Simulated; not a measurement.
# HgRbI3, PBE with spin-orbit coupling: a self-consistent calculation at fixed positions

Program: an electronic-structure code (development build), plane waves with its own PAW datasets. The cell is a known structure type with other elements put in, at an estimated volume. It was generated, and needn't be a real material.

## Input

Lengths are in Å, energies in eV and positions fractional. Keys for the starting density, mixing and convergence are left out.

```yaml
crystal:
  lattice:
    - [6.157357, 0.0, 0.0]
    - [0.0, 6.157357, 0.0]
    - [0.0, 0.0, 6.157357]
  atoms:
    - { symbol: Hg, position: [0.0, 0.0, 0.0] }
    - { symbol: Rb, position: [0.5, 0.5, 0.5] }
    - { symbol: I, position: [0.5, 0.0, 0.0] }
    - { symbol: I, position: [0.0, 0.5, 0.0] }
    - { symbol: I, position: [0.0, 0.0, 0.5] }
kpoints:
  mp_grid: { grid: [3, 3, 3], shift: [0.0, 0.0, 0.0] }
magnetization:
  noncollinear: true
  spin_orbit: true
scf:
  occupations: { method: fermi_dirac, width: 0.0838 }
hamiltonian:
  pseudopotentials: { kind: paw_fr }
  xc: pbe
basis:
  ecutwfc: 420
```

## Result

- Free energy: -39673.3821 eV per cell, -7934.6764 eV per atom (its zero depends on the PAW datasets)
- Energy extrapolated to zero smearing: -39673.3700 eV per cell
- Valence electrons: 80
- k-points at the start of the run: 4
- Spin: spinor wavefunctions, with every site's spin moment under 0.01 μB

Electrons near each atom are the smooth valence density's integral over a sphere (radii in Å: Hg 1.40, Rb 1.40, I 1.40). The spheres may overlap, only waves up to 11 Å⁻¹ are summed, and the values aren't ionic charges.

| Atom | Electrons |
|---|---|
| Hg 1 | 18.40 |
| Rb 2 | 7.40 |
| I 3 | 15.04 |
| I 4 | 15.04 |
| I 5 | 15.04 |

Long-wave Fourier components of the smooth valence density, as its integral over the cell times exp(-iG·r), in electrons:

| h k l | d, Å | Re | Im |
|---|---|---|---|
| 0 0 1 | 6.157 | 25.3 | 0.00 |
| 0 1 0 | 6.157 | 25.3 | 0.00 |
| 1 0 0 | 6.157 | 25.3 | 0.00 |
| 0 1 1 | 4.354 | 8.43 | 0.00 |
| 0 1 -1 | 4.354 | 8.43 | 0.00 |
| 1 0 1 | 4.354 | 8.43 | 0.00 |
| 1 0 -1 | 4.354 | 8.43 | 0.00 |
| 1 1 0 | 4.354 | 8.43 | 0.00 |
| 1 -1 0 | 4.354 | 8.43 | 0.00 |
| 1 1 1 | 3.555 | -25.5 | 0.00 |
| 1 1 -1 | 3.555 | -25.5 | 0.00 |
| 1 -1 1 | 3.555 | -25.5 | 0.00 |
| 1 -1 -1 | 3.555 | -25.5 | 0.00 |
| 0 0 2 | 3.079 | 48.0 | 0.00 |

This state isn't known to be the ground state.
